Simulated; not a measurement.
# NbCs2Cl6, a composed functional: a self-consistent calculation at fixed positions

Program: an electronic-structure code (development build), plane waves with its own PAW datasets. The cell is a known structure type with other elements put in, at an estimated volume. It was generated, and needn't be a real material.

## Input

Lengths are in Å, energies in eV and positions fractional. Keys for the starting density, mixing and convergence are left out.

```yaml
crystal:
  lattice:
    - [0.0, 5.152908, 5.152908]
    - [5.152908, 0.0, 5.152908]
    - [5.152908, 5.152908, 0.0]
  atoms:
    - { symbol: Nb, position: [0.0, 0.0, 0.0] }
    - { symbol: Cs, position: [0.25, 0.25, 0.25] }
    - { symbol: Cs, position: [0.75, 0.75, 0.75] }
    - { symbol: Cl, position: [0.77, 0.23, 0.23] }
    - { symbol: Cl, position: [0.23, 0.77, 0.23] }
    - { symbol: Cl, position: [0.23, 0.77, 0.77] }
    - { symbol: Cl, position: [0.77, 0.23, 0.77] }
    - { symbol: Cl, position: [0.23, 0.23, 0.77] }
    - { symbol: Cl, position: [0.77, 0.77, 0.23] }
kpoints:
  mp_grid: { grid: [3, 3, 3], shift: [0.0, 0.0, 0.0] }
magnetization:
  spin_polarized: false
scf:
  occupations: { method: fermi_dirac }
  lower_state_search: "off"
hamiltonian:
  pseudopotentials: { kind: paw }
  xc: { exchange: { b88: 0.22, pbe: 0.78 }, correlation: lyp }
basis:
  ecutwfc: 420
```

## Result

- Free energy: -22401.2883 eV per cell, -2489.0320 eV per atom (its zero depends on the PAW datasets)
- Energy extrapolated to zero smearing: -22401.1723 eV per cell
- Valence electrons: 73
- k-points at the start of the run: 4
- Spin: not polarised

Electrons near each atom are the smooth valence density's integral over a sphere (radii in Å: Nb 1.40, Cs 1.40, Cl 1.28). The spheres may overlap, only waves up to 11 Å⁻¹ are summed, and the values aren't ionic charges.

| Atom | Electrons |
|---|---|
| Nb 1 | 11.46 |
| Cs 2 | 6.67 |
| Cs 3 | 6.67 |
| Cl 4 | 6.27 |
| Cl 5 | 6.27 |
| Cl 6 | 6.27 |
| Cl 7 | 6.27 |
| Cl 8 | 6.27 |
| Cl 9 | 6.27 |

Long-wave Fourier components of the smooth valence density, as its integral over the cell times exp(-iG·r), in electrons:

| h k l | d, Å | Re | Im |
|---|---|---|---|
| 0 1 0 | 5.950 | 15.0 | 0.00 |
| 1 0 0 | 5.950 | 15.0 | 0.00 |
| 1 1 1 | 5.950 | 15.0 | 0.00 |
| 0 0 1 | 5.950 | 15.0 | 0.00 |
| 0 1 1 | 5.153 | 9.67 | 0.00 |
| 1 0 1 | 5.153 | 9.67 | 0.00 |
| 1 1 0 | 5.153 | 9.67 | 0.00 |
| 1 -1 0 | 3.644 | 7.97 | 0.00 |
| 1 2 1 | 3.644 | 7.97 | 0.00 |
| 2 1 1 | 3.644 | 7.97 | 0.00 |
| 0 1 -1 | 3.644 | 7.97 | 0.00 |
| 1 0 -1 | 3.644 | 7.97 | 0.00 |
| 1 1 2 | 3.644 | 7.97 | 0.00 |
| 0 2 1 | 3.107 | 6.03 | 0.00 |

This state isn't known to be the ground state.
